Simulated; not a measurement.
# Fe4Pr4Au4, PBE: a self-consistent calculation at fixed positions

Program: an electronic-structure code (development build), plane waves with its own PAW datasets. The cell is a known structure type with other elements put in, at an estimated volume. It was generated, and needn't be a real material.

## Input

Lengths are in Å, energies in eV and positions fractional. Keys for the starting density, mixing and convergence are left out.

```yaml
crystal:
  lattice:
    - [0.0, 7.72025811, 0.0]
    - [-2.22864644, 3.86012905, 7.08916915]
    - [2.22864644, 3.86012905, 7.08916915]
  atoms:
    - { symbol: Fe, position: [0.430405, 0.236195, 0.236295] }
    - { symbol: Fe, position: [0.930405, 0.736195, 0.736295] }
    - { symbol: Fe, position: [0.347105, 0.986195, 0.986295] }
    - { symbol: Fe, position: [0.847105, 0.486195, 0.486295] }
    - { symbol: Pr, position: [0.3751, 0.6249, 0.6249] }
    - { symbol: Pr, position: [0.8751, 0.1249, 0.1249] }
    - { symbol: Pr, position: [0.1251, 0.8749, 0.8749] }
    - { symbol: Pr, position: [0.6251, 0.3749, 0.3749] }
    - { symbol: Au, position: [0.13165, 0.53495, 0.53505] }
    - { symbol: Au, position: [0.63165, 0.03495, 0.03505] }
    - { symbol: Au, position: [0.04835, 0.28495, 0.28505] }
    - { symbol: Au, position: [0.54835, 0.78495, 0.78505] }
kpoints:
  mp_grid: { grid: [3, 4, 4], shift: [0.0, 0.0, 0.0] }
magnetization:
  spin_polarized: true
scf:
  occupations: { method: fermi_dirac }
hamiltonian:
  pseudopotentials: { kind: paw }
  xc: pbe
basis:
  ecutwfc: 420
```

## Result

- Free energy: -98258.6590 eV per cell, -8188.2216 eV per atom (its zero depends on the PAW datasets)
- Energy extrapolated to zero smearing: -98258.0910 eV per cell
- Valence electrons: 192
- k-points at the start of the run: 26
- Spin: collinear
- Total spin moment of the cell: about 0.1 μB

Electrons near each atom are the smooth valence density's integral over a sphere (radii in Å: Fe 1.40, Pr 1.40, Au 1.40). The spheres may overlap, only waves up to 11 Å⁻¹ are summed, and the values aren't ionic charges. The spin moments are the program's own, from other spheres that don't overlap.

| Atom | Electrons | Spin moment, μB |
|---|---|---|
| Fe 1 | 15.47 | -2.58 |
| Fe 2 | 15.47 | -2.58 |
| Fe 3 | 15.47 | -2.58 |
| Fe 4 | 15.47 | -2.58 |
| Pr 5 | 10.57 | 2.17 |
| Pr 6 | 10.57 | 2.17 |
| Pr 7 | 10.57 | 2.18 |
| Pr 8 | 10.57 | 2.18 |
| Au 9 | 18.05 | -0.06 |
| Au 10 | 18.05 | -0.06 |
| Au 11 | 18.05 | -0.06 |
| Au 12 | 18.05 | -0.06 |

Long-wave Fourier components of the smooth valence density, as its integral over the cell times exp(-iG·r), in electrons:

| h k l | d, Å | Re | Im |
|---|---|---|---|
| 2 1 1 | 3.860 | -23.5 | 0.00 |
| 1 1 0 | 3.860 | -23.6 | -0.02 |
| 1 0 1 | 3.860 | -23.6 | 0.02 |
| 0 2 2 | 3.545 | 52.9 | -24.2 |
| 2 0 0 | 3.390 | 26.3 | 1.11 |
| 2 2 2 | 3.390 | -26.3 | 1.11 |
| 1 2 1 | 3.390 | 26.3 | -1.10 |
| 1 0 -1 | 3.390 | -26.3 | -1.12 |
| 1 -1 0 | 3.390 | -26.3 | -1.10 |
| 1 1 2 | 3.390 | 26.3 | -1.12 |
| 2 3 3 | 2.611 | -50.5 | 8.50 |
| 2 -1 -1 | 2.611 | -50.5 | -8.50 |
| 1 3 2 | 2.611 | -50.6 | 8.50 |
| 1 -1 -2 | 2.611 | -50.5 | -8.52 |

This state isn't known to be the ground state. An open f shell has many self-consistent states, and a run often ends in a higher one.
